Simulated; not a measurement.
# Ce2CdCs2Se6, PBE: a self-consistent calculation at fixed positions

Program: an electronic-structure code (development build), plane waves with its own PAW datasets. The cell is a crystal's, with a point defect. It was generated, and needn't be a real material.

## Input

Lengths are in Å, energies in eV and positions fractional. Keys for the starting density, mixing and convergence are left out.

```yaml
crystal:
  lattice:
    - [4.356135, 5.2e-05, -0.000932]
    - [2.177975, -7.81843, -0.004698]
    - [0.002425, -0.006136, -11.32436]
  atoms:
    - { symbol: Ce, position: [0.056856, 0.015286, 0.995095] }
    - { symbol: Ce, position: [0.941304, 0.994043, 0.502627] }
    - { symbol: Cd, position: [0.588053, 0.914822, 0.252952] }
    - { symbol: Cs, position: [0.757103, 0.491247, 0.725922] }
    - { symbol: Cs, position: [0.237364, 0.489517, 0.247687] }
    - { symbol: Se, position: [0.028508, 0.880053, 0.743852] }
    - { symbol: Se, position: [0.918054, 0.107061, 0.260191] }
    - { symbol: Se, position: [0.396146, 0.221186, 0.947996] }
    - { symbol: Se, position: [0.691, 0.739308, 0.436694] }
    - { symbol: Se, position: [0.583436, 0.728404, 0.066005] }
    - { symbol: Se, position: [0.33471, 0.239993, 0.580395] }
kpoints:
  mp_grid: { grid: [4, 3, 2], shift: [0.5, 0.5, 0.5] }
magnetization:
  spin_polarized: false
scf:
  occupations: { method: gaussian, width: 0.2083 }
  lower_state_search: "off"
hamiltonian:
  pseudopotentials: { kind: paw }
  xc: pbe
total_charge: 2
basis:
  ecutwfc: 420
```

## Result

- Free energy: -65586.4888 eV per cell, -5962.4081 eV per atom (its zero depends on the PAW datasets)
- Energy extrapolated to zero smearing: -65586.3523 eV per cell
- Valence electrons: 156
- k-points at the start of the run: 12
- Spin: not polarised

Electrons near each atom are the smooth valence density's integral over a sphere (radii in Å: Ce 1.40, Cd 1.40, Cs 1.40, Se 1.40). The spheres may overlap, only waves up to 11 Å⁻¹ are summed, and the values aren't ionic charges.

| Atom | Electrons |
|---|---|
| Ce 1 | 9.23 |
| Ce 2 | 9.20 |
| Cd 3 | 18.89 |
| Cs 4 | 6.67 |
| Cs 5 | 6.67 |
| Se 6 | 14.73 |
| Se 7 | 15.07 |
| Se 8 | 14.97 |
| Se 9 | 15.02 |
| Se 10 | 14.86 |
| Se 11 | 14.78 |

Long-wave Fourier components of the smooth valence density, as its integral over the cell times exp(-iG·r), in electrons:

| h k l | d, Å | Re | Im |
|---|---|---|---|
| 0 0 1 | 11.324 | -2.04 | -18.6 |
| 0 1 0 | 7.819 | 44.5 | 9.02 |
| 0 1 1 | 6.437 | 13.5 | -15.5 |
| 0 1 -1 | 6.431 | -13.0 | 11.0 |
| 0 0 2 | 5.662 | -2.34 | -4.18 |
| 0 1 2 | 4.588 | -9.91 | -3.76 |
| 0 1 -2 | 4.583 | -6.62 | -12.8 |
| 1 0 0 | 4.196 | -8.89 | 12.1 |
| 1 1 0 | 4.196 | -18.3 | 2.02 |
| 1 1 1 | 3.936 | -5.56 | 4.96 |
| 1 0 1 | 3.935 | 11.6 | 5.79 |
| 1 0 -1 | 3.935 | -33.0 | -23.4 |
| 1 1 -1 | 3.934 | 17.6 | -20.1 |
| 0 2 0 | 3.909 | -15.9 | 3.06 |

This state isn't known to be the ground state.
